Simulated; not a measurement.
# Nb3CsO10Sr2, RPBE: a self-consistent calculation at fixed positions

Program: an electronic-structure code (development build), plane waves with its own PAW datasets. The cell is strained, with displaced atoms. It was generated, and needn't be a real material.

## Input

Lengths are in Å, energies in eV and positions fractional. Keys for the starting density, mixing and convergence are left out.

```yaml
crystal:
  lattice:
    - [4.0295785, 0.00121929, -0.00948125]
    - [0.00121929, 3.9393349, 0.00862103]
    - [-0.03739898, 0.03400582, 15.53386546]
  atoms:
    - { symbol: Nb, position: [0.99766602, 0.99660057, 0.28411812], spin: 1.0 }
    - { symbol: Nb, position: [0.99838783, 0.00068275, 0.71494071], spin: 1.0 }
    - { symbol: Cs, position: [0.49228484, 0.49720232, 0.49976656], spin: 0.0 }
    - { symbol: Nb, position: [0.00055674, 0.00027493, 0.00088265], spin: 1.0 }
    - { symbol: O, position: [0.00382324, 0.00199412, 0.12939627], spin: 0.0 }
    - { symbol: O, position: [0.99020796, 0.99475508, 0.87168913], spin: 0.0 }
    - { symbol: O, position: [0.00146466, 0.50141075, 0.99997373], spin: 0.0 }
    - { symbol: O, position: [0.50061912, 0.99839065, 0.00088775], spin: 0.0 }
    - { symbol: Sr, position: [0.50681341, 0.50225295, 0.14452115], spin: 0.0 }
    - { symbol: Sr, position: [0.50008801, 0.50397161, 0.85540325], spin: 0.0 }
    - { symbol: O, position: [0.0060952, 0.99951788, 0.38882758], spin: 0.0 }
    - { symbol: O, position: [0.00429391, 0.99873855, 0.61000842], spin: 0.0 }
    - { symbol: O, position: [0.00044767, 0.50288814, 0.25876647], spin: 0.0 }
    - { symbol: O, position: [0.50514416, 0.00443426, 0.25740201], spin: 0.0 }
    - { symbol: O, position: [0.00636292, 0.5001943, 0.74186389], spin: 0.0 }
    - { symbol: O, position: [0.49090536, 0.00661491, 0.74092211], spin: 0.0 }
kpoints:
  mp_grid: { grid: [5, 5, 2], shift: [0.5, 0.0, 0.0] }
magnetization:
  spin_polarized: true
scf:
  occupations: { method: gaussian, width: 0.1119 }
hamiltonian:
  pseudopotentials: { kind: paw }
  xc: rpbe
basis:
  ecutwfc: 420
```

## Result

- Free energy: -32170.5731 eV per cell, -2010.6608 eV per atom (its zero depends on the PAW datasets)
- Energy extrapolated to zero smearing: -32170.5731 eV per cell
- Valence electrons: 128
- k-points at the start of the run: 26
- Spin: collinear, with every site's spin moment under 0.01 μB

Electrons near each atom are the smooth valence density's integral over a sphere (radii in Å: Nb 1.40, Cs 1.40, O 0.95, Sr 1.40). The spheres may overlap, only waves up to 11 Å⁻¹ are summed, and the values aren't ionic charges.

| Atom | Electrons |
|---|---|
| Nb 1 | 12.63 |
| Nb 2 | 12.59 |
| Cs 3 | 6.70 |
| Nb 4 | 12.01 |
| O 5 | 5.70 |
| O 6 | 5.69 |
| O 7 | 5.80 |
| O 8 | 5.76 |
| Sr 9 | 8.02 |
| Sr 10 | 8.02 |
| O 11 | 5.93 |
| O 12 | 5.92 |
| O 13 | 5.78 |
| O 14 | 5.74 |
| O 15 | 5.77 |
| O 16 | 5.74 |

Long-wave Fourier components of the smooth valence density, as its integral over the cell times exp(-iG·r), in electrons:

| h k l | d, Å | Re | Im |
|---|---|---|---|
| 0 0 1 | 15.534 | 20.2 | -0.19 |
| 0 0 2 | 7.767 | -16.2 | -0.34 |
| 0 0 3 | 5.178 | 14.2 | -0.02 |
| 1 0 0 | 4.029 | 29.6 | -0.30 |
| 0 1 0 | 3.939 | 29.3 | 0.29 |
| 1 0 -1 | 3.905 | 0.53 | 0.78 |
| 1 0 1 | 3.896 | 1.62 | 0.62 |
| 0 0 4 | 3.883 | 23.5 | -0.02 |
| 0 1 1 | 3.822 | 1.19 | 0.18 |
| 0 1 -1 | 3.814 | 0.93 | 0.46 |
| 1 0 -2 | 3.584 | -6.10 | -0.25 |
| 1 0 2 | 3.570 | -6.53 | -0.18 |
| 0 1 2 | 3.519 | -6.55 | -0.27 |
| 0 1 -2 | 3.507 | -5.80 | 0.45 |

This state isn't known to be the ground state.
